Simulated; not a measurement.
# Sc4Ni20O, PBE: a self-consistent calculation at fixed positions

Program: an electronic-structure code (development build), plane waves with its own PAW datasets. The cell is a crystal's, with a point defect. It was generated, and needn't be a real material.

## Input

Lengths are in Å, energies in eV and positions fractional. Keys for the starting density, mixing and convergence are left out.

```yaml
crystal:
  lattice:
    - [2.365402, 4.135738, -7.454276]
    - [-2.423316, 4.140913, 3.71171]
    - [4.762402, -0.047922, 3.710937]
  atoms:
    - { symbol: Sc, position: [0.000306, 0.992708, 0.000109] }
    - { symbol: Sc, position: [0.501575, 0.49951, 0.489259] }
    - { symbol: Sc, position: [0.251466, 0.746989, 0.749056] }
    - { symbol: Sc, position: [0.746124, 0.25488, 0.258553] }
    - { symbol: Ni, position: [0.246643, 0.749096, 0.249631], spin: 2.0 }
    - { symbol: Ni, position: [0.997464, 0.00742, 0.497024], spin: 2.0 }
    - { symbol: Ni, position: [0.745411, 0.250535, 0.751731], spin: 2.0 }
    - { symbol: Ni, position: [0.491808, 0.491983, 0.994597], spin: 2.0 }
    - { symbol: Ni, position: [0.120699, 0.37702, 0.376884], spin: 2.0 }
    - { symbol: Ni, position: [0.623185, 0.88572, 0.871856], spin: 2.0 }
    - { symbol: Ni, position: [0.375538, 0.127155, 0.121583], spin: 2.0 }
    - { symbol: Ni, position: [0.87905, 0.6301, 0.61251], spin: 2.0 }
    - { symbol: Ni, position: [0.996378, 0.502484, 0.000193], spin: 2.0 }
    - { symbol: Ni, position: [0.504527, 3.0e-06, 0.501538], spin: 2.0 }
    - { symbol: Ni, position: [0.244544, 0.250202, 0.75095], spin: 2.0 }
    - { symbol: Ni, position: [0.745155, 0.740155, 0.254122], spin: 2.0 }
    - { symbol: Ni, position: [0.000315, 0.663768, 0.322601], spin: 2.0 }
    - { symbol: Ni, position: [0.496063, 0.156107, 0.827659], spin: 2.0 }
    - { symbol: Ni, position: [0.252437, 0.417499, 0.083356], spin: 2.0 }
    - { symbol: Ni, position: [0.750061, 0.926159, 0.577791], spin: 2.0 }
    - { symbol: Ni, position: [0.250307, 0.073936, 0.414708], spin: 2.0 }
    - { symbol: Ni, position: [0.753976, 0.586916, 0.9201], spin: 2.0 }
    - { symbol: Ni, position: [0.503561, 0.838114, 0.163438], spin: 2.0 }
    - { symbol: Ni, position: [0.001616, 0.339225, 0.666847], spin: 2.0 }
    - { symbol: O, position: [0.53448, 0.211655, 0.32114] }
kpoints:
  mp_grid: { grid: [3, 3, 3], shift: [0.0, 0.0, 0.0] }
magnetization:
  spin_polarized: true
scf:
  occupations: { method: fermi_dirac }
hamiltonian:
  pseudopotentials: { kind: paw }
  xc: pbe
basis:
  ecutwfc: 420
```

## Result

- Free energy: -125907.1708 eV per cell, -5036.2868 eV per atom (its zero depends on the PAW datasets)
- Energy extrapolated to zero smearing: -125906.6982 eV per cell
- Valence electrons: 410
- k-points at the start of the run: 14
- Spin: collinear, with every site's spin moment under 0.01 μB

Electrons near each atom are the smooth valence density's integral over a sphere (radii in Å: Sc 1.40, Ni 1.38, O 0.95). The spheres may overlap, only waves up to 11 Å⁻¹ are summed, and the values aren't ionic charges.

| Atom | Electrons |
|---|---|
| Sc 1 | 9.56 |
| Sc 2 | 9.62 |
| Sc 3 | 9.56 |
| Sc 4 | 9.88 |
| Ni 5 | 18.14 |
| Ni 6 | 18.09 |
| Ni 7 | 18.14 |
| Ni 8 | 18.11 |
| Ni 9 | 18.09 |
| Ni 10 | 18.13 |
| Ni 11 | 19.66 |
| Ni 12 | 18.09 |
| Ni 13 | 18.16 |
| Ni 14 | 19.11 |
| Ni 15 | 18.14 |
| Ni 16 | 18.14 |
| Ni 17 | 18.24 |
| Ni 18 | 18.21 |
| Ni 19 | 18.15 |
| Ni 20 | 18.16 |
| Ni 21 | 18.10 |
| Ni 22 | 18.08 |
| Ni 23 | 18.16 |
| Ni 24 | 18.17 |
| O 25 | 6.23 |

Long-wave Fourier components of the smooth valence density, as the integral over the cell of the density times exp(-iG·r), in electrons:

| h k l | d, Å | Re | Im |
|---|---|---|---|
| 1 0 0 | 8.018 | -5.32 | 1.26 |
| 0 1 0 | 5.775 | 2.08 | -5.82 |
| 0 0 1 | 5.734 | -3.23 | -6.48 |
| 1 -1 0 | 5.545 | -7.06 | -5.38 |
| 1 0 -1 | 5.544 | -1.44 | -6.70 |
| 1 -1 -1 | 4.382 | 9.09 | -0.67 |
| 0 1 -1 | 4.159 | -88.8 | 0.20 |
| 1 1 0 | 4.133 | -92.9 | 7.85 |
| 1 0 1 | 4.103 | -85.6 | -0.66 |
| 2 0 0 | 4.009 | 6.42 | -3.17 |
| 0 1 1 | 3.985 | -2.93 | 4.51 |
| 2 0 -1 | 3.899 | 0.75 | 7.77 |
| 2 -1 0 | 3.888 | 4.02 | 0.88 |
| 2 -1 -1 | 3.719 | -34.2 | -7.92 |

This state isn't known to be the ground state.
